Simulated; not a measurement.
# O2GaLiTi3Se3, PBE: a self-consistent calculation at fixed positions

Program: an electronic-structure code (development build), plane waves with its own PAW datasets. The cell is a stack of two films. It was generated, and needn't be a real material.

## Input

Lengths are in Å, energies in eV and positions fractional. Keys for the starting density, mixing and convergence are left out.

```yaml
crystal:
  lattice:
    - [3.411497, 0.025225, -0.028673]
    - [-1.683902, 2.901072, -0.063391]
    - [-0.138132, -0.432383, 15.883416]
  atoms:
    - { symbol: O, position: [0.138983, 0.422557, 0.173639] }
    - { symbol: O, position: [0.720493, 0.497013, 0.077046] }
    - { symbol: Ga, position: [0.444694, 0.945197, 0.148323] }
    - { symbol: Li, position: [0.104125, 0.181658, 0.028262] }
    - { symbol: Ti, position: [0.329081, 0.259581, 0.422919], spin: 1.0 }
    - { symbol: Ti, position: [0.873064, 0.030989, 0.657483], spin: 1.0 }
    - { symbol: Ti, position: [0.993002, 0.681689, 0.911995], spin: 1.0 }
    - { symbol: Se, position: [0.785251, 0.068834, 0.318372] }
    - { symbol: Se, position: [0.981261, 0.659421, 0.539937] }
    - { symbol: Se, position: [0.386398, 0.296274, 0.775582] }
kpoints:
  mp_grid: { grid: [6, 6, 2], shift: [0.5, 0.5, 0.5] }
magnetization:
  spin_polarized: true
scf:
  occupations: { method: fermi_dirac }
hamiltonian:
  pseudopotentials: { kind: paw }
  xc: pbe
basis:
  ecutwfc: 420
```

## Result

- Free energy: -29029.4801 eV per cell, -2902.9480 eV per atom (its zero depends on the PAW datasets)
- Energy extrapolated to zero smearing: -29029.3479 eV per cell
- Valence electrons: 112
- k-points at the start of the run: 36
- Spin: collinear
- Total spin moment of the cell: about -1.9 μB

Electrons near each atom are the smooth valence density's integral over a sphere (radii in Å: O 0.95, Ga 1.40, Li 1.40, Ti 1.40, Se 1.40). The spheres may overlap, only waves up to 11 Å⁻¹ are summed, and the values aren't ionic charges. The spin moments are the program's own, from other spheres that don't overlap.

| Atom | Electrons | Spin moment, μB |
|---|---|---|
| O 1 | 5.83 | -0.01 |
| O 2 | 5.61 | -0.03 |
| Ga 3 | 13.07 | 0.00 |
| Li 4 | 3.37 | -0.02 |
| Ti 5 | 11.02 | -0.03 |
| Ti 6 | 10.96 | -0.25 |
| Ti 7 | 10.57 | -0.88 |
| Se 8 | 15.13 | 0.00 |
| Se 9 | 15.28 | 0.00 |
| Se 10 | 15.12 | 0.02 |

Long-wave Fourier components of the smooth valence density, as its integral over the cell times exp(-iG·r), in electrons:

| h k l | d, Å | Re | Im |
|---|---|---|---|
| 0 0 1 | 15.865 | -7.62 | -3.17 |
| 0 0 2 | 7.932 | -5.12 | -4.33 |
| 0 0 3 | 5.288 | -8.66 | -6.99 |
| 0 0 4 | 3.966 | -9.79 | -4.91 |
| 0 0 5 | 3.173 | -7.62 | 23.3 |
| 1 0 0 | 2.961 | 8.85 | 0.65 |
| 1 0 -1 | 2.933 | -14.4 | -10.6 |
| 1 -1 0 | 2.925 | 2.53 | -7.63 |
| 0 1 0 | 2.910 | 5.23 | -8.72 |
| 0 1 -1 | 2.890 | -3.43 | 13.0 |
| 1 0 1 | 2.889 | -4.16 | 2.00 |
| 1 -1 1 | 2.883 | 9.83 | 12.8 |
| 1 -1 -1 | 2.870 | -23.0 | -18.8 |
| 0 1 1 | 2.836 | -6.29 | -6.92 |

This state isn't known to be the ground state.
